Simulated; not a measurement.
# Ru4Ga12, PBE: a self-consistent calculation at fixed positions

Program: an electronic-structure code (development build), plane waves with its own PAW datasets. The cell is strained, with displaced atoms. It was generated, and needn't be a real material.

## Input

Lengths are in Å, energies in eV and positions fractional. Keys for the starting density, mixing and convergence are left out.

```yaml
crystal:
  lattice:
    - [6.276466, 0.043034, -0.073564]
    - [0.043034, 6.775101, -0.046148]
    - [-0.076215, -0.047812, 6.684697]
  atoms:
    - { symbol: Ru, position: [0.346052, 0.332488, 0.025424] }
    - { symbol: Ru, position: [0.150306, 0.836922, 0.500145] }
    - { symbol: Ru, position: [0.673387, 0.645458, 0.992798] }
    - { symbol: Ru, position: [0.828172, 0.161055, 0.479846] }
    - { symbol: Ga, position: [0.015368, 0.529457, 0.012816] }
    - { symbol: Ga, position: [0.986246, 0.511575, 0.499844] }
    - { symbol: Ga, position: [0.483811, 0.023165, 0.493574] }
    - { symbol: Ga, position: [0.50269, 0.014087, 0.994733] }
    - { symbol: Ga, position: [0.172333, 0.168231, 0.281221] }
    - { symbol: Ga, position: [0.332254, 0.657141, 0.778255] }
    - { symbol: Ga, position: [0.842657, 0.797721, 0.264142] }
    - { symbol: Ga, position: [0.645279, 0.355231, 0.761365] }
    - { symbol: Ga, position: [0.650108, 0.342283, 0.232712] }
    - { symbol: Ga, position: [0.857711, 0.85163, 0.733586] }
    - { symbol: Ga, position: [0.346519, 0.671082, 0.243943] }
    - { symbol: Ga, position: [0.141027, 0.170417, 0.742718] }
kpoints:
  mp_grid: { grid: [3, 3, 3], shift: [0.5, 0.5, 0.0] }
magnetization:
  spin_polarized: true
scf:
  occupations: { method: cold, width: 0.2748 }
hamiltonian:
  pseudopotentials: { kind: paw }
  xc: pbe
basis:
  ecutwfc: 420
```

## Result

- Free energy: -68914.7877 eV per cell, -4307.1742 eV per atom (its zero depends on the PAW datasets)
- Energy extrapolated to zero smearing: -68914.8180 eV per cell
- Valence electrons: 220
- k-points at the start of the run: 14
- Spin: collinear, with every site's spin moment under 0.01 μB

Electrons near each atom are the smooth valence density's integral over a sphere (radii in Å: Ru 1.40, Ga 1.40). The spheres may overlap, only waves up to 11 Å⁻¹ are summed, and the values aren't ionic charges.

| Atom | Electrons |
|---|---|
| Ru 1 | 15.56 |
| Ru 2 | 15.51 |
| Ru 3 | 15.52 |
| Ru 4 | 15.41 |
| Ga 5 | 12.36 |
| Ga 6 | 12.07 |
| Ga 7 | 12.21 |
| Ga 8 | 12.03 |
| Ga 9 | 12.22 |
| Ga 10 | 12.08 |
| Ga 11 | 12.29 |
| Ga 12 | 12.08 |
| Ga 13 | 12.38 |
| Ga 14 | 12.10 |
| Ga 15 | 12.13 |
| Ga 16 | 12.02 |

Long-wave Fourier components of the smooth valence density, as the integral over the cell of the density times exp(-iG·r), in electrons:

| h k l | d, Å | Re | Im |
|---|---|---|---|
| 0 1 0 | 6.774 | -4.63 | 0.40 |
| 0 0 1 | 6.683 | -0.56 | -4.48 |
| 1 0 0 | 6.275 | 0.52 | -0.73 |
| 0 1 -1 | 4.790 | -30.9 | -0.74 |
| 0 1 1 | 4.725 | -33.8 | 3.94 |
| 1 1 0 | 4.633 | -4.62 | 5.99 |
| 1 0 -1 | 4.628 | -31.0 | -3.08 |
| 1 -1 0 | 4.574 | -2.53 | -13.1 |
| 1 0 1 | 4.523 | -32.1 | 2.16 |
| 1 1 -1 | 3.856 | -27.2 | -3.22 |
| 1 -1 -1 | 3.788 | 30.0 | -1.18 |
| 1 1 1 | 3.762 | -26.2 | 7.43 |
| 1 -1 1 | 3.761 | 24.0 | 2.38 |
| 0 2 0 | 3.387 | -17.1 | -11.1 |

This state isn't known to be the ground state.
